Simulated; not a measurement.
# BCu2Se4, a composed functional: a self-consistent calculation at fixed positions

Program: an electronic-structure code (development build), plane waves with its own PAW datasets. The cell is a known structure type with other elements put in, at an estimated volume. It was generated, and needn't be a real material.

## Input

Lengths are in Å, energies in eV and positions fractional. Keys for the starting density, mixing and convergence are left out.

```yaml
crystal:
  lattice:
    - [0.0, 5.520252, 0.0]
    - [5.520252, 0.0, 0.0]
    - [2.760126, 2.760126, -5.104602]
  atoms:
    - { symbol: B, position: [0.0, 0.0, 0.0] }
    - { symbol: Cu, position: [0.0, 0.5, 0.0] }
    - { symbol: Cu, position: [0.5, 0.0, 0.0] }
    - { symbol: Se, position: [0.357, 0.357, 0.7622] }
    - { symbol: Se, position: [0.643, 0.1192, 0.2378] }
    - { symbol: Se, position: [0.8808, 0.8808, 0.7622] }
    - { symbol: Se, position: [0.1192, 0.643, 0.2378] }
kpoints:
  mp_grid: { grid: [4, 4, 4], shift: [0.0, 0.0, 0.5] }
magnetization:
  spin_polarized: false
scf:
  occupations: { method: fermi_dirac }
  lower_state_search: "off"
hamiltonian:
  pseudopotentials: { kind: paw }
  xc: { exchange: r2scan, correlation: pbe }
basis:
  ecutwfc: 500
```

## Result

- Free energy: -35327.5558 eV per cell, -5046.7937 eV per atom (its zero depends on the PAW datasets)
- Energy extrapolated to zero smearing: -35327.4711 eV per cell
- Valence electrons: 105
- k-points at the start of the run: 11
- Spin: not polarised

Electrons near each atom are the smooth valence density's integral over a sphere (radii in Å: B 1.15, Cu 1.40, Se 1.40). The spheres may overlap, only waves up to 11 Å⁻¹ are summed, and the values aren't ionic charges.

| Atom | Electrons |
|---|---|
| B 1 | 2.56 |
| Cu 2 | 18.93 |
| Cu 3 | 18.93 |
| Se 4 | 15.12 |
| Se 5 | 15.12 |
| Se 6 | 15.12 |
| Se 7 | 15.12 |

Long-wave Fourier components of the smooth valence density, as its integral over the cell times exp(-iG·r), in electrons:

| h k l | d, Å | Re | Im |
|---|---|---|---|
| 0 0 1 | 5.105 | 40.5 | 0.00 |
| 0 1 0 | 4.856 | 5.05 | 0.00 |
| 0 1 1 | 4.856 | 5.05 | 0.00 |
| 1 0 0 | 4.856 | 5.05 | 0.00 |
| 1 0 1 | 4.856 | 5.05 | 0.00 |
| 1 1 1 | 3.903 | -30.0 | 0.00 |
| 1 -1 0 | 3.903 | -30.0 | 0.00 |
| 1 1 0 | 3.101 | -28.1 | 43.9 |
| 1 1 2 | 3.101 | -28.1 | -43.9 |
| 1 -1 1 | 3.101 | -28.1 | 43.9 |
| 1 -1 -1 | 3.101 | -28.1 | -43.9 |
| 0 1 2 | 2.897 | -0.94 | 0.00 |
| 0 1 -1 | 2.897 | -0.94 | 0.00 |
| 1 0 2 | 2.897 | -0.94 | 0.00 |

This state isn't known to be the ground state.
